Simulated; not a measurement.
# YB2, r2SCANh: a self-consistent calculation at fixed positions

Program: an electronic-structure code (development build), plane waves with its own PAW datasets. The cell is a known structure type with other elements put in, at an estimated volume. It was generated, and needn't be a real material.

## Input

Lengths are in Å, energies in eV and positions fractional. Keys for the starting density, mixing and convergence are left out.

```yaml
crystal:
  lattice:
    - [0.0, 2.580383, 2.580383]
    - [2.580383, 0.0, 2.580383]
    - [2.580383, 2.580383, 0.0]
  atoms:
    - { symbol: "Y", position: [0.0, 0.0, 0.0] }
    - { symbol: B, position: [0.25, 0.25, 0.25] }
    - { symbol: B, position: [0.75, 0.75, 0.75] }
kpoints:
  mp_grid: { grid: [4, 4, 4], shift: [0, 0, 0] }
magnetization:
  spin_polarized: false
scf:
  occupations: { method: gaussian, width: 0.0642 }
hamiltonian:
  pseudopotentials: { kind: paw }
  xc: r2scanh
basis:
  ecutwfc: 500
```

## Result

The hybrid ran on the mesh above. Its free energy and density were then corrected to a 6×6×6 mesh, by adding the change that an r2SCAN run showed between the two meshes.

- Free energy: -4166.7951 eV per cell, -1388.9317 eV per atom (its zero depends on the PAW datasets)
- Valence electrons: 17
- k-points at the start of the run: 8
- Spin: not polarised

Electrons near each atom are the smooth valence density's integral over a sphere (radii in Å: Y 1.40, B 1.15). The spheres may overlap, only waves up to 11 Å⁻¹ are summed, and the values aren't ionic charges.

| Atom | Electrons |
|---|---|
| Y 1 | 10.02 |
| B 2 | 2.81 |
| B 3 | 2.81 |

Long-wave Fourier components of the smooth valence density, as the integral over the cell of the density times exp(-iG·r), in electrons:

| h k l | d, Å | Re | Im |
|---|---|---|---|
| 0 0 1 | 2.980 | 5.31 | 0.00 |
| 0 1 0 | 2.980 | 5.31 | 0.00 |
| 1 0 0 | 2.980 | 5.31 | 0.00 |
| 1 1 1 | 2.980 | 5.31 | 0.00 |
| 0 1 1 | 2.580 | 2.41 | 0.00 |
| 1 0 1 | 2.580 | 2.41 | 0.00 |
| 1 1 0 | 2.580 | 2.41 | 0.00 |
| 0 1 -1 | 1.825 | 2.85 | 0.00 |
| 1 0 -1 | 1.825 | 2.85 | 0.00 |
| 1 1 2 | 1.825 | 2.85 | 0.00 |
| 1 2 1 | 1.825 | 2.85 | 0.00 |
| 1 -1 0 | 1.825 | 2.85 | 0.00 |
| 2 1 1 | 1.825 | 2.85 | 0.00 |
| 0 1 2 | 1.556 | 1.39 | 0.00 |

This state isn't known to be the ground state.
